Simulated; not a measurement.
# P2Pt2I2, a composed functional: a self-consistent calculation at fixed positions

Program: an electronic-structure code (development build), plane waves with its own PAW datasets. The cell is a known structure type with other elements put in, then strained and with its atoms displaced. It was generated, and needn't be a real material.

## Input

Lengths are in Å, energies in eV and positions fractional. Keys for the starting density, mixing and convergence are left out.

```yaml
crystal:
  lattice:
    - [4.090649, 0.07368, 0.036761]
    - [0.07368, 4.007906, -0.050285]
    - [0.083389, -0.114068, 9.495082]
  atoms:
    - { symbol: P, position: [0.03254, 0.503469, 0.137014] }
    - { symbol: P, position: [0.45229, 0.937831, 0.884763] }
    - { symbol: Pt, position: [0.988288, 0.937855, 0.993337] }
    - { symbol: Pt, position: [0.520801, 0.505868, 0.017751] }
    - { symbol: I, position: [0.998338, 0.5022, 0.675653] }
    - { symbol: I, position: [0.509114, 0.986373, 0.324945] }
kpoints:
  mp_grid: { grid: [5, 5, 2], shift: [0.5, 0.5, 0.0] }
magnetization:
  spin_polarized: false
scf:
  occupations: { method: gaussian, width: 0.0133 }
  lower_state_search: "off"
hamiltonian:
  pseudopotentials: { kind: paw }
  xc: { exchange: slater, correlation: lda }
basis:
  ecutwfc: 420
```

## Result

- Free energy: -40652.5515 eV per cell, -6775.4253 eV per atom (its zero depends on the PAW datasets)
- Energy extrapolated to zero smearing: -40652.5511 eV per cell
- Valence electrons: 80
- k-points at the start of the run: 26
- Spin: not polarised

Electrons near each atom are the smooth valence density's integral over a sphere (radii in Å: P 1.39, Pt 1.40, I 1.40). The spheres may overlap, only waves up to 11 Å⁻¹ are summed, and the values aren't ionic charges.

| Atom | Electrons |
|---|---|
| P 1 | 4.86 |
| P 2 | 5.18 |
| Pt 3 | 17.44 |
| Pt 4 | 17.40 |
| I 5 | 14.96 |
| I 6 | 14.97 |

Long-wave Fourier components of the smooth valence density, as its integral over the cell times exp(-iG·r), in electrons:

| h k l | d, Å | Re | Im |
|---|---|---|---|
| 0 0 1 | 9.492 | 25.6 | -1.57 |
| 0 0 2 | 4.746 | 12.4 | -1.91 |
| 1 0 0 | 4.088 | 0.16 | 2.18 |
| 0 1 0 | 4.005 | -1.24 | 7.93 |
| 1 0 1 | 3.780 | 0.72 | 21.1 |
| 1 0 -1 | 3.730 | -0.76 | -18.4 |
| 0 1 -1 | 3.724 | -0.84 | 21.4 |
| 0 1 1 | 3.657 | -0.75 | -10.2 |
| 0 0 3 | 3.164 | 40.0 | -1.85 |
| 1 0 2 | 3.126 | -0.24 | -15.2 |
| 0 1 -2 | 3.099 | 1.44 | -19.2 |
| 1 0 -2 | 3.070 | -0.25 | 18.3 |
| 0 1 2 | 3.024 | -1.49 | 26.9 |
| 1 1 0 | 2.915 | -2.63 | 2.02 |

This state isn't known to be the ground state.
